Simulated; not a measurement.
# K3RuSe4Au4, PBE: a self-consistent calculation at fixed positions

Program: an electronic-structure code (development build), plane waves with its own PAW datasets. The cell is a crystal's, with a point defect. It was generated, and needn't be a real material.

## Input

Lengths are in Å, energies in eV and positions fractional. Keys for the starting density, mixing and convergence are left out.

```yaml
crystal:
  lattice:
    - [6.212474, 7.763281, -0.001953]
    - [3.104791, -3.880482, -0.000896]
    - [0.001923, 6.7e-05, -6.383476]
  atoms:
    - { symbol: K, position: [0.182173, 0.644673, 0.763821] }
    - { symbol: Ru, position: [0.661142, 0.651499, 0.744823] }
    - { symbol: K, position: [0.295634, 0.391009, 0.251694] }
    - { symbol: K, position: [0.807781, 0.337673, 0.265884] }
    - { symbol: Se, position: [0.410731, 0.259564, 0.756376] }
    - { symbol: Se, position: [0.895388, 0.216604, 0.728181] }
    - { symbol: Se, position: [0.140473, 0.790817, 0.271306] }
    - { symbol: Se, position: [0.604461, 0.747166, 0.234333] }
    - { symbol: Au, position: [0.974279, 0.965477, 0.996611] }
    - { symbol: Au, position: [0.500959, 0.950849, 0.013843] }
    - { symbol: Au, position: [0.987154, 0.981311, 0.443844] }
    - { symbol: Au, position: [0.505527, 0.018384, 0.498367] }
kpoints:
  mp_grid: { grid: [2, 4, 3], shift: [0.5, 0.5, 0.5] }
magnetization:
  spin_polarized: false
scf:
  occupations: { method: fermi_dirac }
  lower_state_search: "off"
hamiltonian:
  pseudopotentials: { kind: paw }
  xc: pbe
basis:
  ecutwfc: 420
```

## Result

- Free energy: -84966.1690 eV per cell, -7080.5141 eV per atom (its zero depends on the PAW datasets)
- Energy extrapolated to zero smearing: -84966.0107 eV per cell
- Valence electrons: 183
- k-points at the start of the run: 12
- Spin: not polarised

Electrons near each atom are the smooth valence density's integral over a sphere (radii in Å: K 1.40, Ru 1.40, Se 1.40, Au 1.40). The spheres may overlap, only waves up to 11 Å⁻¹ are summed, and the values aren't ionic charges.

| Atom | Electrons |
|---|---|
| K 1 | 7.86 |
| Ru 2 | 14.56 |
| K 3 | 7.92 |
| K 4 | 7.90 |
| Se 5 | 15.16 |
| Se 6 | 15.16 |
| Se 7 | 15.30 |
| Se 8 | 15.49 |
| Au 9 | 17.87 |
| Au 10 | 18.13 |
| Au 11 | 18.06 |
| Au 12 | 17.91 |

Long-wave Fourier components of the smooth valence density, as its integral over the cell times exp(-iG·r), in electrons:

| h k l | d, Å | Re | Im |
|---|---|---|---|
| 1 0 0 | 9.701 | -7.54 | 8.92 |
| 0 0 1 | 6.383 | -1.60 | -0.65 |
| 1 0 1 | 5.334 | -11.1 | -6.79 |
| 1 0 -1 | 5.331 | 4.91 | 7.21 |
| 2 0 0 | 4.851 | 50.5 | -3.52 |
| 0 1 0 | 4.849 | 45.7 | 13.8 |
| 1 -1 0 | 4.776 | 8.48 | 6.31 |
| 1 1 0 | 4.000 | 6.81 | -0.64 |
| 2 -1 0 | 3.881 | 1.86 | 9.35 |
| 2 0 1 | 3.863 | -23.3 | 4.44 |
| 0 1 1 | 3.862 | 25.9 | -0.68 |
| 2 0 -1 | 3.861 | 25.3 | -0.64 |
| 0 1 -1 | 3.860 | -27.1 | 18.3 |
| 1 -1 -1 | 3.825 | 3.59 | 0.97 |

This state isn't known to be the ground state.
